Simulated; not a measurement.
# Cl2N2Ti2, PBE: a self-consistent calculation at fixed positions

Program: an electronic-structure code (development build), plane waves with its own PAW datasets. The cell is a slab in vacuum. It was generated, and needn't be a real material.

## Input

Lengths are in Å, energies in eV and positions fractional. Keys for the starting density, mixing and convergence are left out.

```yaml
crystal:
  lattice:
    - [7.822061, 0.0, 0.0]
    - [-0.301961, -7.536945, 0.0]
    - [0.0, 0.0, 17.89207314]
  atoms:
    - { symbol: Cl, position: [0.330405, 0.720004, 0.52492928] }
    - { symbol: Cl, position: [0.668244, 0.411932, 0.47507072] }
    - { symbol: "N", position: [0.953158, 0.718661, 0.52357528] }
    - { symbol: "N", position: [0.051156, 0.406214, 0.47726882] }
    - { symbol: Ti, position: [0.100878, 0.90807, 0.47717403] }
    - { symbol: Ti, position: [0.905016, 0.221454, 0.524153] }
kpoints:
  mp_grid: { grid: [3, 3, 1], shift: [0.5, 0.5, 0.0] }
magnetization:
  spin_polarized: false
scf:
  occupations: { method: fermi_dirac }
  lower_state_search: "off"
hamiltonian:
  pseudopotentials: { kind: paw }
  xc: pbe
efield:
  axis: 3
  dipole_correction: true
  amplitude: 0.074
basis:
  ecutwfc: 420
```

## Result

- Free energy: -7919.6004 eV per cell, -1319.9334 eV per atom (its zero depends on the PAW datasets)
- Energy extrapolated to zero smearing: -7919.5058 eV per cell
- Valence electrons: 48
- k-points at the start of the run: 5
- Spin: not polarised

Electrons near each atom are the smooth valence density's integral over a sphere (radii in Å: Cl 1.28, N 1.02, Ti 1.40). The spheres may overlap, only waves up to 11 Å⁻¹ are summed, and the values aren't ionic charges.

| Atom | Electrons |
|---|---|
| Cl 1 | 6.09 |
| Cl 2 | 6.08 |
| N 3 | 4.34 |
| N 4 | 4.36 |
| Ti 5 | 10.70 |
| Ti 6 | 10.72 |

Long-wave Fourier components of the smooth valence density, as its integral over the cell times exp(-iG·r), in electrons:

| h k l | d, Å | Re | Im |
|---|---|---|---|
| 0 0 1 | 17.892 | -46.7 | 0.10 |
| 0 0 2 | 8.946 | 43.0 | -0.19 |
| 1 0 0 | 7.816 | 20.3 | -0.46 |
| 0 1 0 | 7.537 | -1.08 | 0.42 |
| 1 0 1 | 7.162 | -20.2 | 0.59 |
| 1 0 -1 | 7.162 | -19.5 | 0.33 |
| 0 1 1 | 6.946 | 0.52 | -0.15 |
| 0 1 -1 | 6.946 | 1.40 | -0.60 |
| 0 0 3 | 5.964 | -37.5 | 0.26 |
| 1 0 2 | 5.886 | 19.5 | -0.71 |
| 1 0 -2 | 5.886 | 17.9 | -0.20 |
| 0 1 2 | 5.764 | 0.05 | -0.10 |
| 0 1 -2 | 5.764 | -1.34 | 0.63 |
| 1 -1 0 | 5.537 | -7.47 | -3.22 |

This state isn't known to be the ground state.
